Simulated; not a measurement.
# Th2H4, a composed functional: a self-consistent calculation at fixed positions

Program: an electronic-structure code (development build), plane waves with its own PAW datasets. The cell is strained, with displaced atoms. It was generated, and needn't be a real material.

## Input

Lengths are in Å, energies in eV and positions fractional. Keys for the starting density, mixing and convergence are left out.

```yaml
crystal:
  lattice:
    - [-4.050187, -0.076196, 4.974809]
    - [2.106154, -2.128307, 2.584532]
    - [2.051531, 1.942865, 2.4779]
  atoms:
    - { symbol: Th, position: [0.981583, 0.922715, 0.019879] }
    - { symbol: Th, position: [0.495816, 0.416059, 0.531907] }
    - { symbol: H, position: [0.127261, 0.666933, 0.579215] }
    - { symbol: H, position: [0.61918, 0.102929, 0.159432] }
    - { symbol: H, position: [0.376914, 0.870101, 0.877956] }
    - { symbol: H, position: [0.865702, 0.397751, 0.339733] }
kpoints:
  mp_grid: { grid: [2, 3, 3], shift: [0, 0, 0] }
magnetization:
  spin_polarized: false
scf:
  occupations: { method: fermi_dirac }
hamiltonian:
  pseudopotentials: { kind: paw }
  xc: { preset: r2scan0, exx: 0.285 }
basis:
  ecutwfc: 500
```

## Result

The hybrid ran on the mesh above. Its free energy and density were then corrected to a 3×5×5 mesh, by adding the change that an r2SCAN run showed between the two meshes.

- Free energy: -26548.2700 eV per cell, -4424.7117 eV per atom (its zero depends on the PAW datasets)
- Valence electrons: 28
- k-points at the start of the run: 10
- Spin: not polarised

Electrons near each atom are the smooth valence density's integral over a sphere (radii in Å: Th 1.40, H 0.66). The spheres may overlap, only waves up to 11 Å⁻¹ are summed, and the values aren't ionic charges.

| Atom | Electrons |
|---|---|
| Th 1 | 8.48 |
| Th 2 | 8.46 |
| H 3 | 0.71 |
| H 4 | 0.71 |
| H 5 | 0.70 |
| H 6 | 0.72 |

Long-wave Fourier components of the smooth valence density, as its integral over the cell times exp(-iG·r), in electrons:

| h k l | d, Å | Re | Im |
|---|---|---|---|
| 1 0 0 | 6.287 | -0.14 | 0.81 |
| 0 1 0 | 3.520 | 0.23 | 0.16 |
| 0 0 1 | 3.354 | -0.07 | -0.08 |
| 1 1 0 | 3.241 | 7.14 | 4.68 |
| 0 1 1 | 3.207 | 7.72 | 2.83 |
| 2 0 0 | 3.143 | 7.87 | 1.09 |
| 1 1 1 | 3.117 | -0.24 | 0.34 |
| 1 0 1 | 3.081 | 7.68 | -0.77 |
| 1 -1 0 | 2.926 | 3.67 | -3.29 |
| 1 0 -1 | 2.851 | 3.83 | 1.75 |
| 1 -1 -1 | 2.652 | 0.12 | 0.10 |
| 2 1 1 | 2.506 | 1.85 | 2.26 |
| 2 1 0 | 2.498 | 0.01 | 0.02 |
| 2 0 1 | 2.408 | -0.04 | 0.91 |

This state isn't known to be the ground state.
